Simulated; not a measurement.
# Ge2Lu, PBEsol with spin-orbit coupling: a self-consistent calculation at fixed positions

Program: an electronic-structure code (development build), plane waves with its own PAW datasets. The cell is a known structure type with other elements put in, at an estimated volume, with no exact symmetry. It was generated, and needn't be a real material.

## Input

Lengths are in Å, energies in eV and positions fractional. Keys for the starting density, mixing and convergence are left out.

```yaml
crystal:
  lattice:
    - [4.04548059, 0.06506744, -0.09007139]
    - [-1.96639044, 3.4342089, 0.07794795]
    - [-0.09729559, 0.04105266, 4.20972568]
  atoms:
    - { symbol: Ge, position: [0.332647, 0.660249, 0.489791] }
    - { symbol: Ge, position: [0.664357, 0.316137, 0.508785] }
    - { symbol: Lu, position: [0.005899, 0.988386, 0.007897] }
kpoints:
  mp_grid: { grid: [5, 5, 4], shift: [0.5, 0.5, 0.0] }
magnetization:
  noncollinear: true
  spin_orbit: true
scf:
  occupations: { method: gaussian, width: 0.0369 }
hamiltonian:
  pseudopotentials: { kind: paw_fr }
  xc: pbesol
basis:
  ecutwfc: 420
```

## Result

- Free energy: -23135.9722 eV per cell, -7711.9907 eV per atom (its zero depends on the PAW datasets)
- Energy extrapolated to zero smearing: -23135.9714 eV per cell
- Valence electrons: 53
- k-points at the start of the run: 51
- Spin: spinor wavefunctions, with every site's spin moment under 0.01 μB

Electrons near each atom are the smooth valence density's integral over a sphere (radii in Å: Ge 1.40, Lu 1.40). The spheres may overlap, only waves up to 11 Å⁻¹ are summed, and the values aren't ionic charges.

| Atom | Electrons |
|---|---|
| Ge 1 | 13.37 |
| Ge 2 | 13.37 |
| Lu 3 | 22.89 |

Long-wave Fourier components of the smooth valence density, as the integral over the cell of the density times exp(-iG·r), in electrons:

| h k l | d, Å | Re | Im |
|---|---|---|---|
| 0 0 1 | 4.206 | -2.54 | -1.10 |
| 1 0 0 | 3.542 | 8.05 | -0.80 |
| 0 1 0 | 3.465 | 8.63 | 0.62 |
| 1 -1 0 | 3.442 | 7.41 | -1.32 |
| 1 0 -1 | 2.750 | 26.4 | 0.26 |
| 1 -1 -1 | 2.730 | 24.8 | -1.57 |
| 0 1 1 | 2.701 | 25.5 | 1.12 |
| 1 0 1 | 2.670 | 24.0 | -1.27 |
| 0 1 -1 | 2.648 | 23.1 | 2.46 |
| 1 -1 1 | 2.602 | 25.5 | -3.09 |
| 0 0 2 | 2.103 | 28.1 | -1.16 |
| 1 1 0 | 2.034 | 27.5 | 1.69 |
| 2 -1 0 | 2.020 | 27.2 | -2.67 |
| 1 -2 0 | 1.977 | 26.4 | -4.25 |

This state isn't known to be the ground state.
